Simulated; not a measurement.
# Sb2Eu4, PBE +U: a self-consistent calculation at fixed positions

Program: an electronic-structure code (development build), plane waves with its own PAW datasets. The cell is a known structure type with other elements put in, at an estimated volume. It was generated, and needn't be a real material.

## Input

Lengths are in Å, energies in eV and positions fractional. Keys for the starting density, mixing and convergence are left out.

```yaml
crystal:
  lattice:
    - [0.0, 4.9045964, 0.0]
    - [4.9045964, 0.0, 0.0]
    - [2.4522982, 2.4522982, -8.56997296]
  atoms:
    - { symbol: Sb, position: [0.1322, 0.1322, 0.7356] }
    - { symbol: Eu, position: [0.658, 0.658, 0.684], spin: 7.0 }
    - { symbol: Eu, position: [0.3238, 0.3238, 0.3524], spin: 7.0 }
    - { symbol: Eu, position: [0.5, 0.0, 0.0], spin: 7.0 }
    - { symbol: Eu, position: [0.0, 0.5, 0.0], spin: 7.0 }
    - { symbol: Sb, position: [0.8549, 0.8549, 0.2902] }
kpoints:
  mp_grid: { grid: [4, 4, 2], shift: [0.0, 0.0, 0.0] }
magnetization:
  spin_polarized: true
scf:
  occupations: { method: gaussian, width: 0.0475 }
hamiltonian:
  pseudopotentials: { kind: paw }
  xc: pbe
  hubbard:
    projectors: all-electron-ortho-atomic
    sites: [{ species: Eu, l: f, u: 7.01, j: 0.89 }]
basis:
  ecutwfc: 420
```

## Result

- Free energy: -48038.9710 eV per cell, -8006.4952 eV per atom (its zero depends on the PAW datasets)
- Energy extrapolated to zero smearing: -48038.9701 eV per cell
- Valence electrons: 98
- k-points at the start of the run: 14
- Spin: collinear
- Total spin moment of the cell: about 28.9 μB

Electrons near each atom are the smooth valence density's integral over a sphere (radii in Å: Sb 1.40, Eu 1.40). The spheres may overlap, only waves up to 11 Å⁻¹ are summed, and the values aren't ionic charges. The spin moments are the program's own, from other spheres that don't overlap.

| Atom | Electrons | Spin moment, μB |
|---|---|---|
| Sb 1 | 13.22 | -0.10 |
| Eu 2 | 14.83 | 7.02 |
| Eu 3 | 14.81 | 6.97 |
| Eu 4 | 14.92 | 7.06 |
| Eu 5 | 14.92 | 7.06 |
| Sb 6 | 13.16 | -0.11 |

Long-wave Fourier components of the smooth valence density, as its integral over the cell times exp(-iG·r), in electrons:

| h k l | d, Å | Re | Im |
|---|---|---|---|
| 0 0 1 | 8.570 | 10.8 | 2.16 |
| 0 1 0 | 4.715 | 2.34 | -0.11 |
| 0 1 1 | 4.715 | 2.34 | 0.11 |
| 1 0 0 | 4.715 | 2.34 | -0.11 |
| 1 0 1 | 4.715 | 2.34 | 0.11 |
| 0 0 2 | 4.285 | -8.11 | 6.29 |
| 0 1 2 | 3.721 | 4.52 | -1.72 |
| 0 1 -1 | 3.721 | 4.52 | 1.72 |
| 1 0 2 | 3.721 | 4.52 | -1.72 |
| 1 0 -1 | 3.721 | 4.52 | 1.72 |
| 1 1 1 | 3.468 | 20.1 | 0.00 |
| 1 -1 0 | 3.468 | 20.1 | 0.00 |
| 1 1 0 | 3.215 | -34.2 | -1.47 |
| 1 1 2 | 3.215 | -34.2 | 1.47 |

This state isn't known to be the ground state.
